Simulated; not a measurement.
# Si2YbNi2, HSE06: a self-consistent calculation at fixed positions

Program: an electronic-structure code (development build), plane waves with its own PAW datasets. The cell is a known structure type with other elements put in, at an estimated volume. It was generated, and needn't be a real material.

## Input

Lengths are in Å, energies in eV and positions fractional. Keys for the starting density, mixing and convergence are left out.

```yaml
crystal:
  lattice:
    - [0.0, 3.87618789, 0.0]
    - [3.87618789, 0.0, 0.0]
    - [1.93809345, 1.93809345, -4.62053435]
  atoms:
    - { symbol: Si, position: [0.372, 0.372, 0.256] }
    - { symbol: Si, position: [0.628, 0.628, 0.744] }
    - { symbol: Yb, position: [0.0, 0.0, 0.0], spin: 1.0 }
    - { symbol: Ni, position: [0.25, 0.75, 0.5], spin: -2.0 }
    - { symbol: Ni, position: [0.75, 0.25, 0.5], spin: 2.0 }
kpoints:
  mp_grid: { grid: [5, 5, 4], shift: [0, 0, 0] }
magnetization:
  spin_polarized: true
scf:
  occupations: { method: cold, width: 0.0142 }
hamiltonian:
  pseudopotentials: { kind: paw }
  xc: hse06
basis:
  ecutwfc: 420
```

## Result

- Free energy: -26745.1655 eV per cell, -5349.0331 eV per atom (its zero depends on the PAW datasets)
- Energy extrapolated to zero smearing: -26745.1655 eV per cell
- Valence electrons: 68
- k-points at the start of the run: 33
- Spin: collinear
- Total spin moment of the cell: about 1.6 μB

Electrons near each atom are the smooth valence density's integral over a sphere (radii in Å: Si 1.40, Yb 1.40, Ni 1.38). The spheres may overlap, only waves up to 11 Å⁻¹ are summed, and the values aren't ionic charges. The spin moments are the program's own, from other spheres that don't overlap.

| Atom | Electrons | Spin moment, μB |
|---|---|---|
| Si 1 | 3.96 | 0.01 |
| Si 2 | 3.96 | 0.01 |
| Yb 3 | 21.97 | 1.03 |
| Ni 4 | 18.33 | 0.17 |
| Ni 5 | 18.32 | 0.29 |

Long-wave Fourier components of the smooth valence density, as its integral over the cell times exp(-iG·r), in electrons:

| h k l | d, Å | Re | Im |
|---|---|---|---|
| 0 0 1 | 4.620 | -12.1 | 0.00 |
| 0 1 1 | 3.575 | 15.6 | -0.01 |
| 1 0 1 | 3.575 | 15.6 | 0.01 |
| 0 1 0 | 3.575 | 15.6 | 0.01 |
| 1 0 0 | 3.575 | 15.6 | -0.01 |
| 1 1 1 | 2.741 | -9.28 | 0.00 |
| 1 -1 0 | 2.741 | -9.29 | 0.00 |
| 0 1 2 | 2.412 | 14.6 | 0.02 |
| 1 0 2 | 2.412 | 14.6 | -0.02 |
| 0 1 -1 | 2.412 | 14.6 | -0.01 |
| 1 0 -1 | 2.412 | 14.6 | 0.01 |
| 1 1 2 | 2.357 | 37.4 | 0.00 |
| 1 1 0 | 2.357 | 37.4 | 0.00 |
| 1 -1 1 | 2.357 | 37.4 | 0.00 |

This state isn't known to be the ground state.
